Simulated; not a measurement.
# Fe2Si2O6, r2SCAN +U: a self-consistent calculation at fixed positions

Program: an electronic-structure code (development build), plane waves with its own PAW datasets. The cell matches entry 1550517 of the Crystallography Open Database, at 1.044 times its volume per atom.

## Input

Lengths are in Å, energies in eV and positions fractional. Keys for the starting density, mixing and convergence are left out.

```yaml
crystal:
  lattice:
    - [5.11365348, 2.77847587, 0.0]
    - [5.11365348, -2.77847587, 0.0]
    - [0.0, 0.0, -2.53095922]
  atoms:
    - { symbol: Fe, position: [0.5, 0.0, 0.0], spin: 4.0 }
    - { symbol: Fe, position: [0.0, 0.5, 0.0], spin: 4.0 }
    - { symbol: Si, position: [0.0, 0.0, 0.0] }
    - { symbol: Si, position: [0.5, 0.5, 0.5] }
    - { symbol: O, position: [0.702, 0.298, 0.0] }
    - { symbol: O, position: [0.298, 0.702, 0.0] }
    - { symbol: O, position: [0.336, 0.336, 0.5] }
    - { symbol: O, position: [0.664, 0.664, 0.5] }
    - { symbol: O, position: [0.115, 0.115, 0.5] }
    - { symbol: O, position: [0.885, 0.885, 0.5] }
kpoints:
  mp_grid: { grid: [4, 4, 7], shift: [0.0, 0.0, 0.0] }
magnetization:
  spin_polarized: true
scf:
  occupations: { method: tetrahedron }
hamiltonian:
  pseudopotentials: { kind: paw }
  xc: r2scan
  hubbard:
    projectors: all-electron-ortho-atomic
    sites: [{ species: Fe, l: d, u: 5.35, j: 0.89 }]
basis:
  ecutwfc: 500
```

## Result

- Free energy: -13662.3182 eV per cell, -1366.2318 eV per atom (its zero depends on the PAW datasets)
- Valence electrons: 76
- k-points at the start of the run: 58 (the crystal's symmetry wasn't imposed)
- Spin: collinear, with every site's spin moment under 0.01 μB

Electrons near each atom are the smooth valence density's integral over a sphere (radii in Å: Fe 1.40, Si 1.40, O 0.95). The spheres may overlap, only waves up to 11 Å⁻¹ are summed, and the values aren't ionic charges.

| Atom | Electrons |
|---|---|
| Fe 1 | 15.73 |
| Fe 2 | 15.73 |
| Si 3 | 8.19 |
| Si 4 | 8.48 |
| O 5 | 6.24 |
| O 6 | 6.24 |
| O 7 | 6.03 |
| O 8 | 6.03 |
| O 9 | 6.06 |
| O 10 | 6.06 |

Long-wave Fourier components of the smooth valence density, as the integral over the cell of the density times exp(-iG·r), in electrons:

| h k l | d, Å | Re | Im |
|---|---|---|---|
| 1 1 0 | 5.114 | -15.8 | 0.00 |
| 0 1 0 | 4.883 | -0.70 | 0.00 |
| 1 0 0 | 4.883 | -0.70 | 0.00 |
| 1 2 0 | 2.906 | 1.36 | 0.00 |
| 2 1 0 | 2.906 | 1.36 | 0.00 |
| 1 -1 0 | 2.779 | -10.0 | 0.00 |
| 2 2 0 | 2.557 | 17.5 | 0.00 |
| 0 0 1 | 2.531 | 12.3 | 0.00 |
| 0 2 0 | 2.441 | 11.8 | 0.00 |
| 2 0 0 | 2.441 | 11.8 | 0.00 |
| 1 1 1 | 2.268 | -9.06 | 0.00 |
| 1 1 -1 | 2.268 | -9.06 | 0.00 |
| 0 1 1 | 2.247 | -3.31 | 0.00 |
| 0 1 -1 | 2.247 | -3.31 | 0.00 |

This state isn't known to be the ground state.
